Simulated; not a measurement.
# Se8Be5Tl, r2SCAN: a self-consistent calculation at fixed positions

Program: an electronic-structure code (development build), plane waves with its own PAW datasets. The cell is a known structure type with other elements put in, then strained and with its atoms displaced. It was generated, and needn't be a real material.

## Input

Lengths are in Å, energies in eV and positions fractional. Keys for the starting density, mixing and convergence are left out.

```yaml
crystal:
  lattice:
    - [0.008025, 3.619993, 0.077906]
    - [9.149063, -1.789122, -0.154415]
    - [2.328192, -0.182408, -8.624158]
  atoms:
    - { symbol: Se, position: [0.915003, 0.853669, 0.660244] }
    - { symbol: Se, position: [0.09222, 0.1458, 0.343056] }
    - { symbol: Be, position: [0.792758, 0.588904, 0.840415] }
    - { symbol: Be, position: [0.221511, 0.408625, 0.163213] }
    - { symbol: Se, position: [0.666989, 0.348348, 0.006924] }
    - { symbol: Se, position: [0.349224, 0.675583, 0.98039] }
    - { symbol: Be, position: [0.189472, 0.319673, 0.51132] }
    - { symbol: Be, position: [0.849448, 0.671766, 0.491577] }
    - { symbol: Se, position: [0.583919, 0.167585, 0.679081] }
    - { symbol: Se, position: [0.403129, 0.823052, 0.327025] }
    - { symbol: Se, position: [0.259768, 0.522488, 0.670897] }
    - { symbol: Se, position: [0.743669, 0.461488, 0.355616] }
    - { symbol: Be, position: [0.440854, 0.995297, 0.519191] }
    - { symbol: Tl, position: [0.98974, 0.989988, 0.004034] }
kpoints:
  mp_grid: { grid: [5, 2, 2], shift: [0.5, 0.5, 0.0] }
magnetization:
  spin_polarized: false
scf:
  occupations: { method: fermi_dirac, width: 0.0371 }
  lower_state_search: "off"
hamiltonian:
  pseudopotentials: { kind: paw }
  xc: r2scan
basis:
  ecutwfc: 500
```

## Result

- Free energy: -55752.2002 eV per cell, -3982.3000 eV per atom (its zero depends on the PAW datasets)
- Energy extrapolated to zero smearing: -55752.1700 eV per cell
- Valence electrons: 151
- k-points at the start of the run: 10
- Spin: not polarised

Electrons near each atom are the smooth valence density's integral over a sphere (radii in Å: Se 1.40, Be 1.31, Tl 1.40). The spheres may overlap, only waves up to 11 Å⁻¹ are summed, and the values aren't ionic charges.

| Atom | Electrons |
|---|---|
| Se 1 | 14.98 |
| Se 2 | 14.94 |
| Be 3 | 1.73 |
| Be 4 | 1.55 |
| Se 5 | 14.96 |
| Se 6 | 14.90 |
| Be 7 | 1.65 |
| Be 8 | 1.56 |
| Se 9 | 14.90 |
| Se 10 | 14.87 |
| Se 11 | 14.96 |
| Se 12 | 14.99 |
| Be 13 | 1.77 |
| Tl 14 | 11.12 |

Long-wave Fourier components of the smooth valence density, as its integral over the cell times exp(-iG·r), in electrons:

| h k l | d, Å | Re | Im |
|---|---|---|---|
| 0 1 0 | 8.806 | -3.54 | 0.85 |
| 0 0 1 | 8.588 | -7.81 | 2.94 |
| 0 1 1 | 7.211 | -9.92 | 1.27 |
| 0 1 -1 | 5.449 | -1.56 | 3.55 |
| 0 2 1 | 4.441 | 4.54 | 3.29 |
| 0 2 0 | 4.403 | 0.42 | 4.55 |
| 0 1 2 | 4.357 | -6.91 | -1.95 |
| 0 0 2 | 4.294 | 0.43 | 3.87 |
| 0 2 2 | 3.605 | 0.23 | 1.56 |
| 1 0 0 | 3.555 | -5.72 | -0.45 |
| 0 2 -1 | 3.545 | -13.4 | -0.69 |
| 1 -1 0 | 3.532 | -3.74 | -1.29 |
| 0 1 -2 | 3.501 | -7.40 | 3.75 |
| 1 -1 -1 | 3.385 | -0.37 | 1.49 |

This state isn't known to be the ground state.
